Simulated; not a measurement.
# Ba2CaOsO6, r2SCAN: a self-consistent calculation at fixed positions

Program: an electronic-structure code (development build), plane waves with its own PAW datasets. The cell is disordered. It was generated, and needn't be a real material.

## Input

Lengths are in Å, energies in eV and positions fractional. Keys for the starting density, mixing and convergence are left out.

```yaml
crystal:
  lattice:
    - [5.813288, -0.335226, 0.588565]
    - [-0.937795, 6.148373, 0.203426]
    - [-0.253926, -0.038064, 4.685026]
  atoms:
    - { symbol: Ba, position: [0.764072, 0.703647, 0.859389] }
    - { symbol: Ba, position: [0.994588, 0.364656, 0.360715] }
    - { symbol: Ca, position: [0.360082, 0.914426, 0.526073] }
    - { symbol: Os, position: [0.56013, 0.195403, 0.995692] }
    - { symbol: O, position: [0.215396, 0.798498, 0.011573] }
    - { symbol: O, position: [0.186458, 0.056285, 0.120772] }
    - { symbol: O, position: [0.438735, 0.577977, 0.282964] }
    - { symbol: O, position: [0.329169, 0.457399, 0.924138] }
    - { symbol: O, position: [0.360504, 0.292374, 0.638409] }
    - { symbol: O, position: [0.978186, 0.122069, 0.90014] }
kpoints:
  mp_grid: { grid: [3, 3, 4], shift: [0.0, 0.5, 0.0] }
magnetization:
  spin_polarized: false
scf:
  occupations: { method: methfessel_paxton, width: 0.1851 }
  lower_state_search: "off"
hamiltonian:
  pseudopotentials: { kind: paw }
  xc: r2scan
basis:
  ecutwfc: 500
```

## Result

- Free energy: -28548.1570 eV per cell, -2854.8157 eV per atom (its zero depends on the PAW datasets)
- Energy extrapolated to zero smearing: -28548.1623 eV per cell
- Valence electrons: 82
- k-points at the start of the run: 19
- Spin: not polarised

Electrons near each atom are the smooth valence density's integral over a sphere (radii in Å: Ba 1.40, Ca 1.40, Os 1.40, O 0.95). The spheres may overlap, only waves up to 11 Å⁻¹ are summed, and the values aren't ionic charges.

| Atom | Electrons |
|---|---|
| Ba 1 | 7.42 |
| Ba 2 | 7.40 |
| Ca 3 | 8.51 |
| Os 4 | 14.53 |
| O 5 | 5.46 |
| O 6 | 5.48 |
| O 7 | 5.49 |
| O 8 | 5.42 |
| O 9 | 5.49 |
| O 10 | 5.48 |

Long-wave Fourier components of the smooth valence density, as the integral over the cell of the density times exp(-iG·r), in electrons:

| h k l | d, Å | Re | Im |
|---|---|---|---|
| 0 1 0 | 6.088 | 3.86 | -12.0 |
| 1 0 0 | 5.722 | -12.8 | -15.0 |
| 0 0 1 | 4.682 | 18.9 | 1.92 |
| 1 -1 0 | 4.675 | 0.42 | -6.04 |
| 1 1 0 | 3.799 | 4.19 | -0.40 |
| 0 1 1 | 3.792 | 5.72 | -3.45 |
| 1 0 1 | 3.725 | -4.99 | 2.05 |
| 0 1 -1 | 3.636 | 3.03 | -8.47 |
| 1 0 -1 | 3.530 | 2.54 | 4.65 |
| 1 -1 1 | 3.328 | 5.99 | -1.09 |
| 1 -1 -1 | 3.289 | 0.30 | -12.0 |
| 1 1 1 | 3.046 | 1.88 | 6.62 |
| 0 2 0 | 3.044 | -5.33 | -3.28 |
| 1 -2 0 | 2.949 | -7.23 | -9.46 |

This state isn't known to be the ground state.
